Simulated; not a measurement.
# O4B4Y2, a composed functional: a self-consistent calculation at fixed positions

Program: an electronic-structure code (development build), plane waves with its own PAW datasets. The cell is a known structure type with other elements put in, at an estimated volume. It was generated, and needn't be a real material.

## Input

Lengths are in Å, energies in eV and positions fractional. Keys for the starting density, mixing and convergence are left out.

```yaml
crystal:
  lattice:
    - [0.0, 4.38047, 2.724352]
    - [0.0, -4.38047, 2.724352]
    - [5.131313, 0.0, -2.724352]
  atoms:
    - { symbol: O, position: [0.74763, 0.49763, 0.99526] }
    - { symbol: O, position: [0.00237, 0.75237, 0.50474] }
    - { symbol: O, position: [0.25237, 0.50237, 0.00474] }
    - { symbol: O, position: [0.99763, 0.24763, 0.49526] }
    - { symbol: B, position: [0.696, 0.804, 0.25] }
    - { symbol: B, position: [0.054, 0.446, 0.25] }
    - { symbol: B, position: [0.304, 0.196, 0.75] }
    - { symbol: B, position: [0.946, 0.554, 0.75] }
    - { symbol: "Y", position: [0.375, 0.125, 0.25] }
    - { symbol: "Y", position: [0.625, 0.875, 0.75] }
kpoints:
  mp_grid: { grid: [4, 4, 4], shift: [0.0, 0.0, 0.0] }
magnetization:
  spin_polarized: false
scf:
  occupations: { method: fermi_dirac }
  lower_state_search: "off"
hamiltonian:
  pseudopotentials: { kind: paw }
  xc: { exchange: { slater: 0.57, b88: 0.43 }, correlation: lda }
basis:
  ecutwfc: 420
```

## Result

- Free energy: -10490.9933 eV per cell, -1049.0993 eV per atom (its zero depends on the PAW datasets)
- Energy extrapolated to zero smearing: -10490.9019 eV per cell
- Valence electrons: 58
- k-points at the start of the run: 18
- Spin: not polarised

Electrons near each atom are the smooth valence density's integral over a sphere (radii in Å: O 0.95, B 1.15, Y 1.40). The spheres may overlap, only waves up to 11 Å⁻¹ are summed, and the values aren't ionic charges.

| Atom | Electrons |
|---|---|
| O 1 | 5.52 |
| O 2 | 5.52 |
| O 3 | 5.52 |
| O 4 | 5.52 |
| B 5 | 2.32 |
| B 6 | 2.32 |
| B 7 | 2.32 |
| B 8 | 2.32 |
| Y 9 | 8.79 |
| Y 10 | 8.79 |

Long-wave Fourier components of the smooth valence density, as its integral over the cell times exp(-iG·r), in electrons:

| h k l | d, Å | Re | Im |
|---|---|---|---|
| 0 1 0 | 4.218 | -2.19 | 0.00 |
| 0 1 -1 | 4.218 | -2.19 | 0.00 |
| 1 0 0 | 4.218 | 2.19 | 0.00 |
| 1 0 -1 | 4.218 | -2.19 | 0.00 |
| 1 -1 1 | 3.332 | -7.09 | 0.00 |
| 1 -1 -1 | 3.332 | 7.09 | 0.00 |
| 0 1 1 | 2.751 | -13.9 | 0.00 |
| 0 1 -2 | 2.751 | -13.9 | 0.00 |
| 1 0 1 | 2.751 | -13.9 | 0.00 |
| 1 0 -2 | 2.751 | 13.9 | 0.00 |
| 0 0 2 | 2.566 | 3.66 | 0.00 |
| 1 -2 0 | 2.497 | 0.61 | 0.00 |
| 1 -2 1 | 2.497 | -0.61 | 0.00 |
| 2 -1 0 | 2.497 | -0.61 | 0.00 |

This state isn't known to be the ground state.
